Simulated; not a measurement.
# Ce4As4Au4, r2SCAN +U: a self-consistent calculation at fixed positions

Program: an electronic-structure code (development build), plane waves with its own PAW datasets. The cell is a slab in vacuum. It was generated, and needn't be a real material.

## Input

Lengths are in Å, energies in eV and positions fractional. Keys for the starting density, mixing and convergence are left out.

```yaml
crystal:
  lattice:
    - [7.403842, 0.0, 0.0]
    - [0.146242, 7.430204, 0.0]
    - [0.0, 0.0, 19.47488826]
  atoms:
    - { symbol: Ce, position: [0.739113, 0.976086, 0.5418485] }
    - { symbol: Ce, position: [0.217448, 0.49719, 0.45044555] }
    - { symbol: Ce, position: [0.727757, 0.505391, 0.55711014] }
    - { symbol: Ce, position: [0.234378, 0.980244, 0.4364595] }
    - { symbol: As, position: [0.089839, 0.246136, 0.55835823] }
    - { symbol: As, position: [0.587453, 0.251767, 0.44644552] }
    - { symbol: As, position: [0.364449, 0.719493, 0.55980773] }
    - { symbol: As, position: [0.891543, 0.768553, 0.45255427] }
    - { symbol: Au, position: [0.428974, 0.299665, 0.5635405] }
    - { symbol: Au, position: [0.916078, 0.203413, 0.43949597] }
    - { symbol: Au, position: [0.098059, 0.770931, 0.55269642] }
    - { symbol: Au, position: [0.555167, 0.715684, 0.43872231] }
kpoints:
  mp_grid: { grid: [3, 3, 1], shift: [0.0, 0.5, 0.0] }
magnetization:
  spin_polarized: false
scf:
  occupations: { method: fermi_dirac }
hamiltonian:
  pseudopotentials: { kind: paw }
  xc: r2scan
  hubbard:
    projectors: all-electron-ortho-atomic
    sites: [{ species: Ce, l: f, u_eff: 2.49 }]
efield:
  axis: 3
  dipole_correction: true
basis:
  ecutwfc: 500
```

## Result

- Free energy: -98467.3805 eV per cell, -8205.6150 eV per atom (its zero depends on the PAW datasets)
- Energy extrapolated to zero smearing: -98467.0893 eV per cell
- Valence electrons: 184
- k-points at the start of the run: 5
- Spin: not polarised

Electrons near each atom are the smooth valence density's integral over a sphere (radii in Å: Ce 1.40, As 1.40, Au 1.40). The spheres may overlap, only waves up to 11 Å⁻¹ are summed, and the values aren't ionic charges.

| Atom | Electrons |
|---|---|
| Ce 1 | 9.41 |
| Ce 2 | 9.33 |
| Ce 3 | 9.34 |
| Ce 4 | 9.31 |
| As 5 | 14.10 |
| As 6 | 14.21 |
| As 7 | 14.96 |
| As 8 | 14.46 |
| Au 9 | 18.00 |
| Au 10 | 18.02 |
| Au 11 | 18.50 |
| Au 12 | 17.96 |

Eigenvalues of the Hubbard occupation matrices (for one spin):

- Ce 1 4f: 0.01 0.01 0.01 0.02 0.02 0.03 0.43
- Ce 2 4f: 0.01 0.01 0.01 0.02 0.02 0.03 0.44
- Ce 3 4f: 0.01 0.01 0.01 0.01 0.02 0.03 0.47
- Ce 4 4f: 0.01 0.01 0.01 0.01 0.02 0.03 0.48

Long-wave Fourier components of the smooth valence density, as its integral over the cell times exp(-iG·r), in electrons:

| h k l | d, Å | Re | Im |
|---|---|---|---|
| 0 0 1 | 19.475 | -170 | -0.07 |
| 0 0 2 | 9.737 | 131 | 0.10 |
| 0 1 0 | 7.430 | -2.80 | 3.44 |
| 1 0 0 | 7.402 | -0.39 | -4.65 |
| 0 1 1 | 6.942 | 2.88 | -8.36 |
| 0 1 -1 | 6.942 | 2.04 | 0.96 |
| 1 0 1 | 6.919 | 10.8 | 2.92 |
| 1 0 -1 | 6.919 | -11.1 | 4.73 |
| 0 0 3 | 6.492 | -77.7 | -0.09 |
| 0 1 2 | 5.907 | -2.06 | 12.3 |
| 0 1 -2 | 5.907 | -0.98 | -3.66 |
| 1 0 2 | 5.893 | -18.5 | -0.26 |
| 1 0 -2 | 5.893 | 21.9 | -3.03 |
| 1 1 0 | 5.296 | 22.2 | 4.99 |

This state isn't known to be the ground state.
